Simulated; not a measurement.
# CaCoO3, HSE06: a self-consistent calculation at fixed positions

Program: an electronic-structure code (development build), plane waves with its own PAW datasets. The cell is a known structure type with other elements put in, at an estimated volume. It was generated, and needn't be a real material.

## Input

Lengths are in Å, energies in eV and positions fractional. Keys for the starting density, mixing and convergence are left out.

```yaml
crystal:
  lattice:
    - [3.81248337, 0.0, 0.0]
    - [0.0, 3.81248337, 0.0]
    - [0.0, 0.0, 3.81248337]
  atoms:
    - { symbol: Ca, position: [0.0, 0.0, 0.0] }
    - { symbol: Co, position: [0.5, 0.5, 0.5], spin: 3.0 }
    - { symbol: O, position: [0.0, 0.5, 0.5] }
    - { symbol: O, position: [0.5, 0.0, 0.5] }
    - { symbol: O, position: [0.5, 0.5, 0.0] }
kpoints:
  mp_grid: { grid: [3, 3, 3], shift: [0, 0, 0] }
magnetization:
  spin_polarized: true
scf:
  occupations: { method: fermi_dirac }
hamiltonian:
  pseudopotentials: { kind: paw }
  xc: hse06
basis:
  ecutwfc: 420
```

## Result

The hybrid ran on the mesh above. Its free energy and density were then corrected to a 5×5×5 mesh, by adding the change that a PBE run showed between the two meshes.

- Free energy: -8644.2208 eV per cell, -1728.8442 eV per atom (its zero depends on the PAW datasets)
- Valence electrons: 45
- Spin: collinear
- Total spin moment of the cell: about 3.0 μB

Electrons near each atom are the smooth valence density's integral over a sphere (radii in Å: Ca 1.40, Co 1.39, O 0.95). The spheres may overlap, only waves up to 11 Å⁻¹ are summed, and the values aren't ionic charges. The spin moments are the program's own, from other spheres that don't overlap.

| Atom | Electrons | Spin moment, μB |
|---|---|---|
| Ca 1 | 8.33 | 0.00 |
| Co 2 | 17.57 | 2.63 |
| O 3 | 5.69 | 0.04 |
| O 4 | 5.69 | 0.04 |
| O 5 | 5.69 | 0.04 |

Long-wave Fourier components of the smooth valence density, as the integral over the cell of the density times exp(-iG·r), in electrons:

| h k l | d, Å | Re | Im |
|---|---|---|---|
| 0 0 1 | 3.812 | -12.0 | 0.00 |
| 0 1 0 | 3.812 | -12.0 | 0.00 |
| 1 0 0 | 3.812 | -12.0 | 0.00 |
| 0 1 1 | 2.696 | 12.4 | 0.00 |
| 0 1 -1 | 2.696 | 12.5 | 0.00 |
| 1 0 1 | 2.696 | 12.5 | 0.00 |
| 1 0 -1 | 2.696 | 12.4 | 0.00 |
| 1 1 0 | 2.696 | 12.5 | 0.00 |
| 1 -1 0 | 2.696 | 12.4 | 0.00 |
| 1 1 1 | 2.201 | 4.14 | 0.00 |
| 1 1 -1 | 2.201 | 4.14 | 0.00 |
| 1 -1 1 | 2.201 | 4.14 | 0.00 |
| 1 -1 -1 | 2.201 | 4.20 | 0.00 |
| 0 0 2 | 1.906 | 20.7 | 0.00 |

This state isn't known to be the ground state. The atoms' spin moments are those before the correction to the finer mesh. A hybrid can settle in a wrong state on a partly filled d or f shell, so these values are doubtful.
